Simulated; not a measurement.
# Rh6P4Mg, PBE with spin-orbit coupling: a self-consistent calculation at fixed positions

Program: an electronic-structure code (development build), plane waves with its own PAW datasets. The cell matches entry 1522253 of the Crystallography Open Database, at 1.022 times its volume per atom.

## Input

Lengths are in Å, energies in eV and positions fractional. Keys for the starting density, mixing and convergence are left out.

```yaml
crystal:
  lattice:
    - [3.540028, 6.131506, 0.0]
    - [-3.540028, 6.131506, 0.0]
    - [0.0, 0.0, 3.544561]
  atoms:
    - { symbol: Rh, position: [0.1925, 0.615, 0.5] }
    - { symbol: Rh, position: [0.615, 0.1925, 0.5] }
    - { symbol: Rh, position: [0.1925, 0.1925, 0.5] }
    - { symbol: Rh, position: [0.5344, 0.9312, 0.0] }
    - { symbol: Rh, position: [0.9312, 0.5344, 0.0] }
    - { symbol: Rh, position: [0.5344, 0.5344, 0.0] }
    - { symbol: P, position: [0.3333, 0.3334, 0.0] }
    - { symbol: Mg, position: [0.0, 0.0, 0.0] }
    - { symbol: P, position: [0.814, 0.372, 0.5] }
    - { symbol: P, position: [0.372, 0.814, 0.5] }
    - { symbol: P, position: [0.814, 0.814, 0.5] }
kpoints:
  mp_grid: { grid: [3, 3, 5], shift: [0.0, 0.0, 0.5] }
magnetization:
  noncollinear: true
  spin_orbit: true
scf:
  occupations: { method: fermi_dirac }
hamiltonian:
  pseudopotentials: { kind: paw_fr }
  xc: pbe
basis:
  ecutwfc: 420
```

## Result

- Free energy: -43383.0463 eV per cell, -3943.9133 eV per atom (its zero depends on the PAW datasets)
- Energy extrapolated to zero smearing: -43382.9524 eV per cell
- Valence electrons: 132
- k-points at the start of the run: 12
- Spin: spinor wavefunctions, with every site's spin moment under 0.01 μB

Electrons near each atom are the smooth valence density's integral over a sphere (radii in Å: Rh 1.40, P 1.39, Mg 1.40). The spheres may overlap, only waves up to 11 Å⁻¹ are summed, and the values aren't ionic charges.

| Atom | Electrons |
|---|---|
| Rh 1 | 16.60 |
| Rh 2 | 16.60 |
| Rh 3 | 16.60 |
| Rh 4 | 16.54 |
| Rh 5 | 16.54 |
| Rh 6 | 16.54 |
| P 7 | 5.20 |
| Mg 8 | 8.93 |
| P 9 | 5.07 |
| P 10 | 5.07 |
| P 11 | 5.07 |

Long-wave Fourier components of the smooth valence density, as its integral over the cell times exp(-iG·r), in electrons:

| h k l | d, Å | Re | Im |
|---|---|---|---|
| 0 1 0 | 6.131 | -9.06 | -4.43 |
| 1 0 0 | 6.131 | -9.06 | -4.43 |
| 1 1 0 | 6.131 | -9.06 | 4.43 |
| 0 0 1 | 3.545 | 2.83 | 0.00 |
| 1 -1 0 | 3.540 | -8.63 | 0.00 |
| 1 2 0 | 3.540 | -8.63 | 0.00 |
| 2 1 0 | 3.540 | -8.63 | 0.00 |
| 0 1 1 | 3.069 | -4.96 | 18.8 |
| 0 1 -1 | 3.069 | -4.96 | 18.8 |
| 1 0 1 | 3.069 | -4.96 | 18.8 |
| 1 0 -1 | 3.069 | -4.96 | 18.8 |
| 1 1 1 | 3.069 | -4.96 | -18.8 |
| 1 1 -1 | 3.069 | -4.96 | -18.8 |
| 0 2 0 | 3.066 | 15.4 | -20.2 |

This state isn't known to be the ground state.
